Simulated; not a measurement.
# TlSc3Si, PBE: a self-consistent calculation at fixed positions

Program: an electronic-structure code (development build), plane waves with its own PAW datasets. The cell is disordered. It was generated, and needn't be a real material.

## Input

Lengths are in Å, energies in eV and positions fractional. Keys for the starting density, mixing and convergence are left out.

```yaml
crystal:
  lattice:
    - [4.719446, -0.156592, -0.174944]
    - [0.046589, 5.050511, -0.301449]
    - [0.253249, -0.118023, 4.787279]
  atoms:
    - { symbol: Tl, position: [0.13144, 0.625733, 0.57953] }
    - { symbol: Sc, position: [0.361451, 0.116175, 0.374356] }
    - { symbol: Sc, position: [0.508913, 0.568062, 0.028549] }
    - { symbol: Sc, position: [0.852164, 0.116811, 0.762908] }
    - { symbol: Si, position: [0.00869, 0.77417, 0.111777] }
kpoints:
  mp_grid: { grid: [4, 4, 4], shift: [0.0, 0.0, 0.0] }
magnetization:
  spin_polarized: false
scf:
  occupations: { method: fermi_dirac }
  lower_state_search: "off"
hamiltonian:
  pseudopotentials: { kind: paw }
  xc: pbe
basis:
  ecutwfc: 420
```

## Result

- Free energy: -18485.7787 eV per cell, -3697.1557 eV per atom (its zero depends on the PAW datasets)
- Energy extrapolated to zero smearing: -18485.6830 eV per cell
- Valence electrons: 50
- k-points at the start of the run: 36
- Spin: not polarised

Electrons near each atom are the smooth valence density's integral over a sphere (radii in Å: Tl 1.40, Sc 1.40, Si 1.40). The spheres may overlap, only waves up to 11 Å⁻¹ are summed, and the values aren't ionic charges.

| Atom | Electrons |
|---|---|
| Tl 1 | 11.63 |
| Sc 2 | 9.60 |
| Sc 3 | 9.66 |
| Sc 4 | 9.55 |
| Si 5 | 3.58 |

Long-wave Fourier components of the smooth valence density, as its integral over the cell times exp(-iG·r), in electrons:

| h k l | d, Å | Re | Im |
|---|---|---|---|
| 0 1 0 | 5.041 | -1.69 | 1.77 |
| 0 0 1 | 4.778 | -3.64 | 4.06 |
| 1 0 0 | 4.724 | 0.28 | -6.65 |
| 0 1 -1 | 3.622 | -4.75 | 2.39 |
| 1 -1 0 | 3.482 | -1.61 | 1.16 |
| 1 1 0 | 3.412 | 6.81 | 6.38 |
| 1 0 1 | 3.384 | -13.4 | 19.6 |
| 1 0 -1 | 3.335 | -0.38 | -0.48 |
| 0 1 1 | 3.332 | -4.12 | 1.79 |
| 1 -1 1 | 2.911 | 0.59 | 1.13 |
| 1 1 -1 | 2.839 | 14.6 | -16.0 |
| 1 -1 -1 | 2.727 | 20.6 | 10.3 |
| 1 1 1 | 2.719 | 4.64 | 2.08 |
| 0 2 0 | 2.521 | 4.07 | -20.0 |

This state isn't known to be the ground state.
